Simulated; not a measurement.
# Sr2Cd2As2F2, revPBE: a self-consistent calculation at fixed positions

Program: an electronic-structure code (development build), plane waves with its own PAW datasets. The cell is a known structure type with other elements put in, at an estimated volume. It was generated, and needn't be a real material.

## Input

Lengths are in Å, energies in eV and positions fractional. Keys for the starting density, mixing and convergence are left out.

```yaml
crystal:
  lattice:
    - [4.42243, 0.0, 0.0]
    - [0.0, 4.42243, 0.0]
    - [0.0, 0.0, 9.406548]
  atoms:
    - { symbol: Sr, position: [0.25, 0.25, 0.35865] }
    - { symbol: Sr, position: [0.75, 0.75, 0.64135] }
    - { symbol: Cd, position: [0.25, 0.75, 0.0] }
    - { symbol: Cd, position: [0.75, 0.25, 0.0] }
    - { symbol: As, position: [0.25, 0.25, 0.81486] }
    - { symbol: As, position: [0.75, 0.75, 0.18514] }
    - { symbol: F, position: [0.25, 0.75, 0.5] }
    - { symbol: F, position: [0.75, 0.25, 0.5] }
kpoints:
  mp_grid: { grid: [4, 4, 2], shift: [0.0, 0.0, 0.0] }
magnetization:
  spin_polarized: false
scf:
  occupations: { method: fermi_dirac }
  lower_state_search: "off"
hamiltonian:
  pseudopotentials: { kind: paw }
  xc: revpbe
total_charge: -1
basis:
  ecutwfc: 420
```

## Result

- Free energy: -34957.3689 eV per cell, -4369.6711 eV per atom (its zero depends on the PAW datasets)
- Energy extrapolated to zero smearing: -34957.3082 eV per cell
- Valence electrons: 105
- k-points at the start of the run: 12
- Spin: not polarised

Electrons near each atom are the smooth valence density's integral over a sphere (radii in Å: Sr 1.40, Cd 1.40, As 1.40, F 0.96). The spheres may overlap, only waves up to 11 Å⁻¹ are summed, and the values aren't ionic charges.

| Atom | Electrons |
|---|---|
| Sr 1 | 8.00 |
| Sr 2 | 8.00 |
| Cd 3 | 18.78 |
| Cd 4 | 18.78 |
| As 5 | 14.08 |
| As 6 | 14.08 |
| F 7 | 6.72 |
| F 8 | 6.72 |

Long-wave Fourier components of the smooth valence density, as its integral over the cell times exp(-iG·r), in electrons:

| h k l | d, Å | Re | Im |
|---|---|---|---|
| 0 0 1 | 9.406 | 24.6 | 0.00 |
| 0 0 2 | 4.703 | 26.0 | 0.00 |
| 0 1 1 | 4.002 | 12.4 | 0.00 |
| 0 1 -1 | 4.002 | -12.4 | 0.00 |
| 1 0 1 | 4.002 | 12.4 | 0.00 |
| 1 0 -1 | 4.002 | -12.4 | 0.00 |
| 0 1 2 | 3.222 | 25.1 | 0.00 |
| 0 1 -2 | 3.222 | -25.1 | 0.00 |
| 1 0 2 | 3.222 | 25.1 | 0.00 |
| 1 0 -2 | 3.222 | -25.1 | 0.00 |
| 0 0 3 | 3.135 | 5.47 | 0.00 |
| 1 1 0 | 3.127 | 8.62 | 0.00 |
| 1 -1 0 | 3.127 | -8.62 | 0.00 |
| 1 1 1 | 2.967 | 13.6 | 0.00 |

This state isn't known to be the ground state.
